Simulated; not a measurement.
# Yb2Br3Cl, PBEsol +U with spin-orbit coupling: a self-consistent calculation at fixed positions

Program: an electronic-structure code (development build), plane waves with its own PAW datasets. The cell is a crystal's, with a point defect. It was generated, and needn't be a real material.

## Input

Lengths are in Å, energies in eV and positions fractional. Keys for the starting density, mixing and convergence are left out.

```yaml
crystal:
  lattice:
    - [6.393505, 0.067718, 0.003773]
    - [0.070782, 6.762375, -0.122992]
    - [0.002487, -0.077558, 4.432903]
  atoms:
    - { symbol: Yb, position: [0.974085, 0.044228, 0.99867], spin: 1, spin_axis: [0.99994, 0.01059, 0.00059] }
    - { symbol: Yb, position: [0.496441, 0.495742, 0.440374], spin: 1, spin_axis: [0.99994, 0.01059, 0.00059] }
    - { symbol: Br, position: [0.311719, 0.340456, 0.047343] }
    - { symbol: Br, position: [0.751606, 0.644415, 0.013176] }
    - { symbol: Cl, position: [0.73338, 0.064714, 0.563985] }
    - { symbol: Br, position: [0.199564, 0.814098, 0.448057] }
kpoints:
  mp_grid: { grid: [3, 3, 4], shift: [0.5, 0.5, 0.0] }
magnetization:
  noncollinear: true
  spin_orbit: true
scf:
  occupations: { method: fermi_dirac }
hamiltonian:
  pseudopotentials: { kind: paw_fr }
  xc: pbesol
  hubbard:
    projectors: all-electron-ortho-atomic
    sites: [{ species: Yb, l: f, u_eff: 4.36 }]
total_charge: 1
basis:
  ecutwfc: 420
```

## Result

- Free energy: -36670.9150 eV per cell, -6111.8192 eV per atom (its zero depends on the PAW datasets)
- Energy extrapolated to zero smearing: -36670.8467 eV per cell
- Valence electrons: 75
- k-points at the start of the run: 36
- Spin: spinor wavefunctions, with every site's spin moment under 0.01 μB

Electrons near each atom are the smooth valence density's integral over a sphere (radii in Å: Yb 1.40, Br 1.40, Cl 1.28). The spheres may overlap, only waves up to 11 Å⁻¹ are summed, and the values aren't ionic charges.

| Atom | Electrons |
|---|---|
| Yb 1 | 21.83 |
| Yb 2 | 22.00 |
| Br 3 | 6.24 |
| Br 4 | 6.06 |
| Cl 5 | 6.21 |
| Br 6 | 6.05 |

Eigenvalues of the Hubbard occupation matrices (spin and orbital together):

- Yb 1 4f: 0.56 1.00 1.00 1.00 1.00 1.00 1.00 1.00 1.00 1.00 1.00 1.00 1.00 1.00
- Yb 2 4f: 0.47 1.00 1.00 1.00 1.00 1.00 1.00 1.00 1.00 1.00 1.00 1.00 1.00 1.00

Long-wave Fourier components of the smooth valence density, as its integral over the cell times exp(-iG·r), in electrons:

| h k l | d, Å | Re | Im |
|---|---|---|---|
| 0 1 0 | 6.758 | 0.34 | -3.65 |
| 1 0 0 | 6.392 | -1.27 | 3.93 |
| 1 1 0 | 4.694 | 39.2 | 4.42 |
| 1 -1 0 | 4.596 | 39.7 | 7.51 |
| 0 0 1 | 4.431 | 1.32 | -8.28 |
| 0 1 -1 | 3.768 | 23.6 | -15.4 |
| 0 1 1 | 3.646 | 25.5 | 2.42 |
| 1 0 1 | 3.644 | 28.5 | 9.84 |
| 1 0 -1 | 3.639 | 36.3 | -3.51 |
| 0 2 0 | 3.379 | 30.5 | -8.99 |
| 1 1 -1 | 3.260 | -6.97 | 0.54 |
| 1 -1 1 | 3.231 | 7.11 | -2.55 |
| 2 0 0 | 3.196 | 21.3 | 5.91 |
| 1 1 1 | 3.185 | -7.78 | -11.1 |

This state isn't known to be the ground state.
